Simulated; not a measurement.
# Os2Ti2, r2SCAN: a self-consistent calculation at fixed positions

Program: an electronic-structure code (development build), plane waves with its own PAW datasets. The cell is a slab in vacuum. It was generated, and needn't be a real material.

## Input

Lengths are in Å, energies in eV and positions fractional. Keys for the starting density, mixing and convergence are left out.

```yaml
crystal:
  lattice:
    - [3.146558, 0.0, 0.0]
    - [0.038808, -4.464894, 0.0]
    - [0.0, 0.0, 19.72402449]
  atoms:
    - { symbol: Os, position: [0.984642, 0.750417, 0.43094654] }
    - { symbol: Os, position: [0.047554, 0.28647, 0.55304529] }
    - { symbol: Ti, position: [0.451274, 0.190126, 0.44584949] }
    - { symbol: Ti, position: [0.552142, 0.670071, 0.56905347] }
kpoints:
  mp_grid: { grid: [6, 4, 1], shift: [0.0, 0.0, 0.0] }
magnetization:
  spin_polarized: false
scf:
  occupations: { method: cold, width: 0.087 }
  lower_state_search: "off"
hamiltonian:
  pseudopotentials: { kind: paw }
  xc: r2scan
efield:
  axis: 3
  dipole_correction: true
basis:
  ecutwfc: 500
```

## Result

- Free energy: -27800.1966 eV per cell, -6950.0491 eV per atom (its zero depends on the PAW datasets)
- Energy extrapolated to zero smearing: -27800.1962 eV per cell
- Valence electrons: 56
- k-points at the start of the run: 14
- Spin: not polarised

Electrons near each atom are the smooth valence density's integral over a sphere (radii in Å: Os 1.40, Ti 1.40). The spheres may overlap, only waves up to 11 Å⁻¹ are summed, and the values aren't ionic charges.

| Atom | Electrons |
|---|---|
| Os 1 | 14.64 |
| Os 2 | 14.97 |
| Ti 3 | 11.00 |
| Ti 4 | 11.05 |

Long-wave Fourier components of the smooth valence density, as its integral over the cell times exp(-iG·r), in electrons:

| h k l | d, Å | Re | Im |
|---|---|---|---|
| 0 0 1 | 19.724 | -51.1 | -0.46 |
| 0 0 2 | 9.862 | 37.8 | 0.66 |
| 0 0 3 | 6.575 | -19.8 | -0.50 |
| 0 0 4 | 4.931 | 1.57 | 0.04 |
| 0 1 0 | 4.465 | -3.77 | -0.26 |
| 0 1 1 | 4.355 | 6.26 | -3.03 |
| 0 1 -1 | 4.355 | 0.52 | 4.91 |
| 0 1 2 | 4.067 | -7.31 | 4.40 |
| 0 1 -2 | 4.067 | 2.61 | -9.82 |
| 0 0 5 | 3.945 | 13.3 | 0.53 |
| 0 1 3 | 3.694 | 6.74 | -4.00 |
| 0 1 -3 | 3.694 | -4.92 | 13.7 |
| 0 1 4 | 3.310 | -4.89 | 2.51 |
| 0 1 -4 | 3.310 | 6.02 | -15.5 |

This state isn't known to be the ground state.
